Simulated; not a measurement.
# Cl2Mn4, a composed functional: a self-consistent calculation at fixed positions

Program: an electronic-structure code (development build), plane waves with its own PAW datasets. The cell is a known structure type with other elements put in, at an estimated volume. It was generated, and needn't be a real material.

## Input

Lengths are in Å, energies in eV and positions fractional. Keys for the starting density, mixing and convergence are left out.

```yaml
crystal:
  lattice:
    - [3.02144793, 0.0, 0.0]
    - [-1.51072397, 2.61665504, 0.0]
    - [0.0, 0.0, 11.93112728]
  atoms:
    - { symbol: Cl, position: [0.33333, 0.66667, 0.25], spin: 0.0 }
    - { symbol: Cl, position: [0.66666, 0.33333, 0.75], spin: 0.0 }
    - { symbol: Mn, position: [0.33333, 0.66667, 0.6211], spin: 4.5 }
    - { symbol: Mn, position: [0.66666, 0.33333, 0.1211], spin: 4.5 }
    - { symbol: Mn, position: [0.33333, 0.66667, 0.8789], spin: 4.5 }
    - { symbol: Mn, position: [0.66667, 0.33334, 0.3789], spin: 4.5 }
kpoints:
  mp_grid: { grid: [4, 4, 1], shift: [0, 0, 0] }
magnetization:
  spin_polarized: true
scf:
  occupations: { method: gaussian, width: 0.1416 }
hamiltonian:
  pseudopotentials: { kind: paw }
  xc:
    exchange: pbe
    correlation: pbe
    exx: { coeff: 0.172, omega: 0.207 }
basis:
  ecutwfc: 420
```

## Result

The hybrid ran on the mesh above. Its free energy and density were then corrected to a 7×7×2 mesh, by adding the change that a PBE run showed between the two meshes.

- Free energy: -17749.7991 eV per cell, -2958.2998 eV per atom (its zero depends on the PAW datasets)
- Valence electrons: 74
- k-points at the start of the run: 4
- Spin: collinear
- Total spin moment of the cell: about 15.8 μB

Electrons near each atom are the smooth valence density's integral over a sphere (radii in Å: Cl 1.28, Mn 1.40). The spheres may overlap, only waves up to 11 Å⁻¹ are summed, and the values aren't ionic charges. The spin moments are the program's own, from other spheres that don't overlap.

| Atom | Electrons | Spin moment, μB |
|---|---|---|
| Cl 1 | 6.72 | 0.12 |
| Cl 2 | 6.72 | 0.12 |
| Mn 3 | 14.33 | 3.74 |
| Mn 4 | 14.33 | 3.74 |
| Mn 5 | 14.33 | 3.74 |
| Mn 6 | 14.33 | 3.74 |

Long-wave Fourier components of the smooth valence density, as its integral over the cell times exp(-iG·r), in electrons:

| h k l | d, Å | Re | Im |
|---|---|---|---|
| 0 0 2 | 5.966 | -8.84 | 0.00 |
| 0 0 4 | 2.983 | -34.3 | 0.00 |
| 0 1 0 | 2.617 | -21.6 | 0.00 |
| 1 0 0 | 2.617 | -21.6 | 0.00 |
| 1 -1 0 | 2.617 | -21.6 | 0.00 |
| 1 -1 1 | 2.556 | -17.7 | 0.00 |
| 1 -1 -1 | 2.556 | 17.7 | 0.00 |
| 0 1 1 | 2.556 | -17.7 | 0.00 |
| 0 1 -1 | 2.556 | 17.7 | 0.00 |
| 1 0 1 | 2.556 | 17.7 | 0.00 |
| 1 0 -1 | 2.556 | -17.7 | 0.00 |
| 1 -1 2 | 2.396 | 1.58 | 0.00 |
| 1 -1 -2 | 2.396 | 1.58 | 0.00 |
| 0 1 2 | 2.396 | 1.58 | 0.00 |

This state isn't known to be the ground state.
